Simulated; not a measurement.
# K2NiBr6, PBE: a self-consistent calculation at fixed positions

Program: an electronic-structure code (development build), plane waves with its own PAW datasets. The cell is a known structure type with other elements put in, then strained and with its atoms displaced. It was generated, and needn't be a real material.

## Input

Lengths are in Å, energies in eV and positions fractional. Keys for the starting density, mixing and convergence are left out.

```yaml
crystal:
  lattice:
    - [-0.051161, 5.126155, 5.096816]
    - [5.034759, -0.048889, 5.094544]
    - [5.029679, 5.118801, -0.043808]
  atoms:
    - { symbol: K, position: [0.235368, 0.266141, 0.231712] }
    - { symbol: K, position: [0.735641, 0.728281, 0.797692] }
    - { symbol: Ni, position: [0.030079, 0.986684, 0.019536] }
    - { symbol: Br, position: [0.751847, 0.218284, 0.258574] }
    - { symbol: Br, position: [0.266796, 0.735528, 0.25052] }
    - { symbol: Br, position: [0.218261, 0.780096, 0.771006] }
    - { symbol: Br, position: [0.753801, 0.264888, 0.742888] }
    - { symbol: Br, position: [0.240982, 0.211438, 0.78771] }
    - { symbol: Br, position: [0.753462, 0.761066, 0.244391] }
kpoints:
  mp_grid: { grid: [3, 3, 3], shift: [0.5, 0.0, 0.0] }
magnetization:
  spin_polarized: true
  magnetic_field: 16.83
scf:
  occupations: { method: methfessel_paxton, width: 0.0835 }
hamiltonian:
  pseudopotentials: { kind: paw }
  xc: pbe
basis:
  ecutwfc: 420
```

## Result

- Free energy: -25622.0642 eV per cell, -2846.8960 eV per atom (its zero depends on the PAW datasets)
- Energy extrapolated to zero smearing: -25622.0641 eV per cell
- Valence electrons: 78
- k-points at the start of the run: 14
- Spin: collinear, with every site's spin moment under 0.01 μB

Electrons near each atom are the smooth valence density's integral over a sphere (radii in Å: K 1.40, Ni 1.38, Br 1.40). The spheres may overlap, only waves up to 11 Å⁻¹ are summed, and the values aren't ionic charges.

| Atom | Electrons |
|---|---|
| K 1 | 7.79 |
| K 2 | 7.79 |
| Ni 3 | 17.68 |
| Br 4 | 6.03 |
| Br 5 | 6.02 |
| Br 6 | 6.06 |
| Br 7 | 5.94 |
| Br 8 | 6.12 |
| Br 9 | 5.99 |

Long-wave Fourier components of the smooth valence density, as its integral over the cell times exp(-iG·r), in electrons:

| h k l | d, Å | Re | Im |
|---|---|---|---|
| 1 0 0 | 5.921 | 17.3 | -2.86 |
| 0 1 0 | 5.916 | 17.5 | 1.49 |
| 0 0 1 | 5.909 | 21.1 | -2.48 |
| 1 1 1 | 5.842 | 17.1 | -3.67 |
| 1 0 1 | 5.147 | 11.7 | -5.33 |
| 1 1 0 | 5.117 | 12.5 | -3.94 |
| 0 1 1 | 5.057 | 12.6 | 1.35 |
| 0 1 -1 | 3.644 | 17.8 | 3.74 |
| 1 -1 0 | 3.627 | 18.1 | -3.77 |
| 2 1 1 | 3.614 | 17.1 | -3.26 |
| 1 0 -1 | 3.614 | 18.3 | -1.82 |
| 1 1 2 | 3.587 | 17.0 | -5.74 |
| 1 2 1 | 3.581 | 18.7 | -2.79 |
| 1 -1 1 | 3.111 | 20.0 | -5.63 |

This state isn't known to be the ground state.
